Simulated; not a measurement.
# Zr2FeNiCl12, r2SCAN: a self-consistent calculation at fixed positions

Program: an electronic-structure code (development build), plane waves with its own PAW datasets. The cell is a crystal's, with a point defect. It was generated, and needn't be a real material.

## Input

Lengths are in Å, energies in eV and positions fractional. Keys for the starting density, mixing and convergence are left out.

```yaml
crystal:
  lattice:
    - [3.179772, 5.339156, -0.045076]
    - [-3.192859, 5.346712, -0.126241]
    - [0.152254, -0.185542, 11.62112]
  atoms:
    - { symbol: Zr, position: [0.66068, 0.669189, 0.750117] }
    - { symbol: Zr, position: [0.319279, 0.350129, 0.252337] }
    - { symbol: Fe, position: [0.993546, 0.015258, 0.745848] }
    - { symbol: Ni, position: [0.967929, 0.032082, 0.250864] }
    - { symbol: Cl, position: [0.350048, 0.987291, 0.625065] }
    - { symbol: Cl, position: [0.665244, 0.343422, 0.62992] }
    - { symbol: Cl, position: [0.966143, 0.672418, 0.626183] }
    - { symbol: Cl, position: [0.681498, 0.97868, 0.858397] }
    - { symbol: Cl, position: [0.987646, 0.338139, 0.878776] }
    - { symbol: Cl, position: [0.316481, 0.713382, 0.872022] }
    - { symbol: Cl, position: [0.665258, 0.020504, 0.369013] }
    - { symbol: Cl, position: [0.288019, 0.676831, 0.366651] }
    - { symbol: Cl, position: [0.016869, 0.30031, 0.361952] }
    - { symbol: Cl, position: [0.335254, 0.042497, 0.128862] }
    - { symbol: Cl, position: [0.011778, 0.665935, 0.134114] }
    - { symbol: Cl, position: [0.682765, 0.30941, 0.134492] }
kpoints:
  mp_grid: { grid: [4, 4, 2], shift: [0.0, 0.5, 0.5] }
magnetization:
  spin_polarized: false
scf:
  occupations: { method: fermi_dirac }
  lower_state_search: "off"
hamiltonian:
  pseudopotentials: { kind: paw }
  xc: r2scan
total_charge: 2
basis:
  ecutwfc: 500
```

## Result

- Free energy: -31753.6591 eV per cell, -1984.6037 eV per atom (its zero depends on the PAW datasets)
- Energy extrapolated to zero smearing: -31753.4395 eV per cell
- Valence electrons: 140
- k-points at the start of the run: 16
- Spin: not polarised

Electrons near each atom are the smooth valence density's integral over a sphere (radii in Å: Zr 1.40, Fe 1.40, Ni 1.38, Cl 1.28). The spheres may overlap, only waves up to 11 Å⁻¹ are summed, and the values aren't ionic charges.

| Atom | Electrons |
|---|---|
| Zr 1 | 9.97 |
| Zr 2 | 10.05 |
| Fe 3 | 14.98 |
| Ni 4 | 17.27 |
| Cl 5 | 6.15 |
| Cl 6 | 6.20 |
| Cl 7 | 6.19 |
| Cl 8 | 6.25 |
| Cl 9 | 6.13 |
| Cl 10 | 6.17 |
| Cl 11 | 6.14 |
| Cl 12 | 6.22 |
| Cl 13 | 6.23 |
| Cl 14 | 6.21 |
| Cl 15 | 6.16 |
| Cl 16 | 6.16 |

Long-wave Fourier components of the smooth valence density, as its integral over the cell times exp(-iG·r), in electrons:

| h k l | d, Å | Re | Im |
|---|---|---|---|
| 0 0 1 | 11.614 | -0.80 | -2.80 |
| 0 0 2 | 5.807 | -54.4 | -0.49 |
| 0 1 0 | 5.476 | 23.1 | -4.67 |
| 1 0 0 | 5.467 | 23.2 | 3.79 |
| 1 1 0 | 5.341 | 20.3 | -0.20 |
| 0 1 -1 | 5.028 | 19.8 | 0.64 |
| 1 0 1 | 4.958 | -14.5 | -4.72 |
| 1 0 -1 | 4.936 | 15.4 | 3.94 |
| 1 1 -1 | 4.912 | -19.6 | 1.88 |
| 0 1 1 | 4.881 | -20.3 | -1.34 |
| 1 1 1 | 4.795 | 17.5 | -3.87 |
| 0 1 -2 | 4.063 | -18.5 | 2.73 |
| 1 1 -2 | 3.995 | -20.7 | -2.28 |
| 1 0 2 | 3.992 | -18.0 | -2.42 |

This state isn't known to be the ground state.
